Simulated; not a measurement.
# Sb6ZrNi6, a composed functional: a self-consistent calculation at fixed positions

Program: an electronic-structure code (development build), plane waves with its own PAW datasets. The cell is a known structure type with other elements put in, at an estimated volume. It was generated, and needn't be a real material.

## Input

Lengths are in Å, energies in eV and positions fractional. Keys for the starting density, mixing and convergence are left out.

```yaml
crystal:
  lattice:
    - [2.770114, 4.797974, 0.0]
    - [-2.770114, 4.797974, 0.0]
    - [0.0, 0.0, 8.547344]
  atoms:
    - { symbol: Sb, position: [0.3333, 0.3334, 0.0] }
    - { symbol: Sb, position: [0.6666, 0.6667, 0.0] }
    - { symbol: Sb, position: [0.0, 0.0, 0.3418] }
    - { symbol: Sb, position: [0.0, 0.0, 0.6582] }
    - { symbol: Zr, position: [0.0, 0.0, 0.0] }
    - { symbol: Ni, position: [0.5, 0.5, 0.2491] }
    - { symbol: Ni, position: [0.5, 0.0, 0.2491] }
    - { symbol: Ni, position: [0.0, 0.5, 0.2491] }
    - { symbol: Ni, position: [0.0, 0.5, 0.7509] }
    - { symbol: Ni, position: [0.5, 0.0, 0.7509] }
    - { symbol: Ni, position: [0.5, 0.5, 0.7509] }
    - { symbol: Sb, position: [0.3333, 0.3334, 0.5] }
    - { symbol: Sb, position: [0.6666, 0.6667, 0.5] }
kpoints:
  mp_grid: { grid: [4, 4, 2], shift: [0.0, 0.0, 0.5] }
magnetization:
  spin_polarized: false
scf:
  occupations: { method: fermi_dirac }
  lower_state_search: "off"
hamiltonian:
  pseudopotentials: { kind: paw }
  xc: { exchange: r2scan, correlation: pbe }
basis:
  ecutwfc: 500
```

## Result

- Free energy: -78255.4943 eV per cell, -6019.6534 eV per atom (its zero depends on the PAW datasets)
- Energy extrapolated to zero smearing: -78255.3954 eV per cell
- Valence electrons: 210
- k-points at the start of the run: 7
- Spin: not polarised

Electrons near each atom are the smooth valence density's integral over a sphere (radii in Å: Sb 1.40, Zr 1.40, Ni 1.38). The spheres may overlap, only waves up to 11 Å⁻¹ are summed, and the values aren't ionic charges.

| Atom | Electrons |
|---|---|
| Sb 1 | 13.31 |
| Sb 2 | 13.31 |
| Sb 3 | 13.11 |
| Sb 4 | 13.11 |
| Zr 5 | 9.85 |
| Ni 6 | 17.63 |
| Ni 7 | 17.63 |
| Ni 8 | 17.63 |
| Ni 9 | 17.63 |
| Ni 10 | 17.63 |
| Ni 11 | 17.63 |
| Sb 12 | 13.23 |
| Sb 13 | 13.23 |

Long-wave Fourier components of the smooth valence density, as its integral over the cell times exp(-iG·r), in electrons:

| h k l | d, Å | Re | Im |
|---|---|---|---|
| 0 0 1 | 8.547 | -3.67 | 0.00 |
| 0 1 0 | 4.798 | -23.4 | 0.01 |
| 1 0 0 | 4.798 | -23.4 | -0.01 |
| 1 1 0 | 4.798 | -23.3 | 0.00 |
| 0 0 2 | 4.274 | -49.6 | 0.00 |
| 0 1 1 | 4.184 | -4.24 | 0.00 |
| 0 1 -1 | 4.184 | -4.24 | 0.00 |
| 1 0 1 | 4.184 | -4.24 | 0.00 |
| 1 0 -1 | 4.184 | -4.24 | 0.00 |
| 1 1 1 | 4.184 | -4.24 | 0.00 |
| 1 1 -1 | 4.184 | -4.24 | 0.00 |
| 0 1 2 | 3.191 | 8.21 | 0.01 |
| 0 1 -2 | 3.191 | 8.21 | 0.01 |
| 1 0 2 | 3.191 | 8.21 | -0.01 |

This state isn't known to be the ground state.
